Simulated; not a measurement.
# Sn2O4, BLYP: a self-consistent calculation at fixed positions

Program: an electronic-structure code (development build), plane waves with its own PAW datasets. The cell matches entry 2101853 of the Crystallography Open Database, at 1.043 times its volume per atom.

## Input

Lengths are in Å, energies in eV and positions fractional. Keys for the starting density, mixing and convergence are left out.

```yaml
crystal:
  lattice:
    - [4.80387, 0.0, 0.0]
    - [0.0, 4.80387, 0.0]
    - [0.0, 0.0, 3.231142]
  atoms:
    - { symbol: Sn, position: [0.0, 0.0, 0.0] }
    - { symbol: Sn, position: [0.5, 0.5, 0.5] }
    - { symbol: O, position: [0.30562, 0.30562, 0.0] }
    - { symbol: O, position: [0.19438, 0.80562, 0.5] }
    - { symbol: O, position: [0.69438, 0.69438, 0.0] }
    - { symbol: O, position: [0.80562, 0.19438, 0.5] }
kpoints:
  mp_grid: { grid: [4, 4, 6], shift: [0.0, 0.0, 0.0] }
magnetization:
  spin_polarized: false
scf:
  occupations: { method: cold, width: 0.0569 }
  lower_state_search: "off"
hamiltonian:
  pseudopotentials: { kind: paw }
  xc: blyp
total_charge: 1
basis:
  ecutwfc: 420
```

## Result

- Free energy: -14366.5382 eV per cell, -2394.4230 eV per atom (its zero depends on the PAW datasets)
- Energy extrapolated to zero smearing: -14366.5388 eV per cell
- Valence electrons: 51
- k-points at the start of the run: 24
- Spin: not polarised

Electrons near each atom are the smooth valence density's integral over a sphere (radii in Å: Sn 1.40, O 0.95). The spheres may overlap, only waves up to 11 Å⁻¹ are summed, and the values aren't ionic charges.

| Atom | Electrons |
|---|---|
| Sn 1 | 12.46 |
| Sn 2 | 12.46 |
| O 3 | 5.65 |
| O 4 | 5.65 |
| O 5 | 5.65 |
| O 6 | 5.65 |

Long-wave Fourier components of the smooth valence density, as its integral over the cell times exp(-iG·r), in electrons:

| h k l | d, Å | Re | Im |
|---|---|---|---|
| 1 1 0 | 3.397 | 19.8 | 0.00 |
| 1 -1 0 | 3.397 | 19.8 | 0.00 |
| 0 1 1 | 2.681 | 8.97 | 0.00 |
| 0 1 -1 | 2.681 | 8.97 | 0.00 |
| 1 0 1 | 2.681 | 8.97 | 0.00 |
| 1 0 -1 | 2.681 | 8.97 | 0.00 |
| 0 2 0 | 2.402 | 1.83 | 0.00 |
| 2 0 0 | 2.402 | 1.83 | 0.00 |
| 1 1 1 | 2.341 | -12.9 | 0.00 |
| 1 1 -1 | 2.341 | -12.9 | 0.00 |
| 1 -1 1 | 2.341 | 12.9 | 0.00 |
| 1 -1 -1 | 2.341 | 12.9 | 0.00 |
| 1 2 0 | 2.148 | 8.03 | 0.00 |
| 1 -2 0 | 2.148 | -8.03 | 0.00 |

This state isn't known to be the ground state.
